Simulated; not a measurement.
# Eu2CuO3, a composed functional: a self-consistent calculation at fixed positions

Program: an electronic-structure code (development build), plane waves with its own PAW datasets. The cell is a known structure type with other elements put in, at an estimated volume. It was generated, and needn't be a real material.

## Input

Lengths are in Å, energies in eV and positions fractional. Keys for the starting density, mixing and convergence are left out.

```yaml
crystal:
  lattice:
    - [0.0, 0.0, 3.455499]
    - [0.0, -4.006852, 0.0]
    - [6.488471, 2.003426, -1.72775]
  atoms:
    - { symbol: Eu, position: [0.65, 0.15, 0.3] }
    - { symbol: Eu, position: [0.35, 0.85, 0.7] }
    - { symbol: Cu, position: [0.0, 0.5, 0.0] }
    - { symbol: O, position: [0.84, 0.34, 0.68] }
    - { symbol: O, position: [0.16, 0.66, 0.32] }
    - { symbol: O, position: [0.0, 0.0, 0.0] }
kpoints:
  mp_grid: { grid: [5, 5, 3], shift: [0.0, 0.0, 0.5] }
magnetization:
  spin_polarized: false
scf:
  occupations: { method: fermi_dirac }
hamiltonian:
  pseudopotentials: { kind: paw }
  xc: { exchange: r2scan, correlation: pbe }
basis:
  ecutwfc: 500
```

## Result

- Free energy: -25887.0062 eV per cell, -4314.5010 eV per atom (its zero depends on the PAW datasets)
- Energy extrapolated to zero smearing: -25886.8820 eV per cell
- Valence electrons: 71
- k-points at the start of the run: 38 (the crystal's symmetry wasn't imposed)
- Spin: not polarised

Electrons near each atom are the smooth valence density's integral over a sphere (radii in Å: Eu 1.40, Cu 1.40, O 0.95). The spheres may overlap, only waves up to 11 Å⁻¹ are summed, and the values aren't ionic charges.

| Atom | Electrons |
|---|---|
| Eu 1 | 14.68 |
| Eu 2 | 14.68 |
| Cu 3 | 18.83 |
| O 4 | 5.66 |
| O 5 | 5.66 |
| O 6 | 5.70 |

Long-wave Fourier components of the smooth valence density, as its integral over the cell times exp(-iG·r), in electrons:

| h k l | d, Å | Re | Im |
|---|---|---|---|
| 0 0 1 | 6.489 | 9.66 | 0.00 |
| 0 1 0 | 3.829 | -2.75 | 0.00 |
| 0 1 -1 | 3.829 | -2.75 | 0.00 |
| 1 0 -1 | 3.339 | 12.9 | 0.00 |
| 1 0 0 | 3.339 | 12.9 | 0.00 |
| 0 0 2 | 3.244 | -2.87 | 0.00 |
| 0 1 1 | 2.939 | -19.0 | 0.00 |
| 0 1 -2 | 2.939 | -19.0 | 0.00 |
| 1 0 -2 | 2.700 | 26.3 | 0.00 |
| 1 0 1 | 2.700 | 26.3 | 0.00 |
| 1 1 -1 | 2.617 | -34.7 | 0.00 |
| 1 -1 0 | 2.617 | -34.7 | -0.02 |
| 1 1 -2 | 2.427 | -1.12 | 0.00 |
| 1 -1 -1 | 2.427 | -1.11 | 0.01 |

This state isn't known to be the ground state.
